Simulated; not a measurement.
# Pt2C2Mg, HSE06 with spin-orbit coupling: a self-consistent calculation at fixed positions

Program: an electronic-structure code (development build), plane waves with its own PAW datasets. The cell is a known structure type with other elements put in, then strained and with its atoms displaced. It was generated, and needn't be a real material.

## Input

Lengths are in Å, energies in eV and positions fractional. Keys for the starting density, mixing and convergence are left out.

```yaml
crystal:
  lattice:
    - [3.340277, 0.055639, -0.037697]
    - [-1.621953, 2.789918, 0.056633]
    - [-0.064935, 0.075153, 5.781734]
  atoms:
    - { symbol: Pt, position: [0.234529, 0.552866, 0.387112] }
    - { symbol: Pt, position: [0.707598, 0.341588, 0.667983] }
    - { symbol: C, position: [0.310044, 0.724889, 0.753236] }
    - { symbol: C, position: [0.640523, 0.321594, 0.20019] }
    - { symbol: Mg, position: [0.980109, 0.928087, 0.995559] }
kpoints:
  mp_grid: { grid: [4, 4, 2], shift: [0, 0, 0] }
magnetization:
  noncollinear: true
  spin_orbit: true
scf:
  occupations: { method: fermi_dirac }
hamiltonian:
  pseudopotentials: { kind: paw_fr }
  xc: hse06
basis:
  ecutwfc: 420
```

## Result

The hybrid ran on the mesh above. Its free energy and density were then corrected to a 6×6×3 mesh, by adding the change that a PBE run showed between the two meshes.

- Free energy: -27492.8731 eV per cell, -5498.5746 eV per atom (its zero depends on the PAW datasets)
- Valence electrons: 54
- k-points at the start of the run: 20
- Spin: spinor wavefunctions, with every site's spin moment under 0.01 μB

Electrons near each atom are the smooth valence density's integral over a sphere (radii in Å: Pt 1.40, C 1.06, Mg 1.40). The spheres may overlap, only waves up to 11 Å⁻¹ are summed, and the values aren't ionic charges.

| Atom | Electrons |
|---|---|
| Pt 1 | 17.70 |
| Pt 2 | 18.28 |
| C 3 | 4.40 |
| C 4 | 3.76 |
| Mg 5 | 9.69 |

Long-wave Fourier components of the smooth valence density, as its integral over the cell times exp(-iG·r), in electrons:

| h k l | d, Å | Re | Im |
|---|---|---|---|
| 0 0 1 | 5.779 | -9.36 | 3.76 |
| 1 0 0 | 2.916 | 2.98 | 0.22 |
| 0 0 2 | 2.889 | -0.80 | 0.59 |
| 1 -1 0 | 2.829 | -7.33 | -1.47 |
| 0 1 0 | 2.816 | -10.2 | -2.01 |
| 1 0 -1 | 2.610 | 17.3 | 6.00 |
| 1 0 1 | 2.597 | -4.06 | 1.78 |
| 1 -1 -1 | 2.575 | 2.98 | -2.07 |
| 0 1 1 | 2.559 | 19.6 | 5.86 |
| 1 -1 1 | 2.509 | 20.2 | -9.03 |
| 0 1 -1 | 2.505 | 9.39 | 1.99 |
| 1 0 -2 | 2.059 | -4.93 | -6.14 |
| 1 -1 -2 | 2.056 | 19.7 | 0.20 |
| 1 0 2 | 2.046 | 20.4 | -0.21 |

This state isn't known to be the ground state.
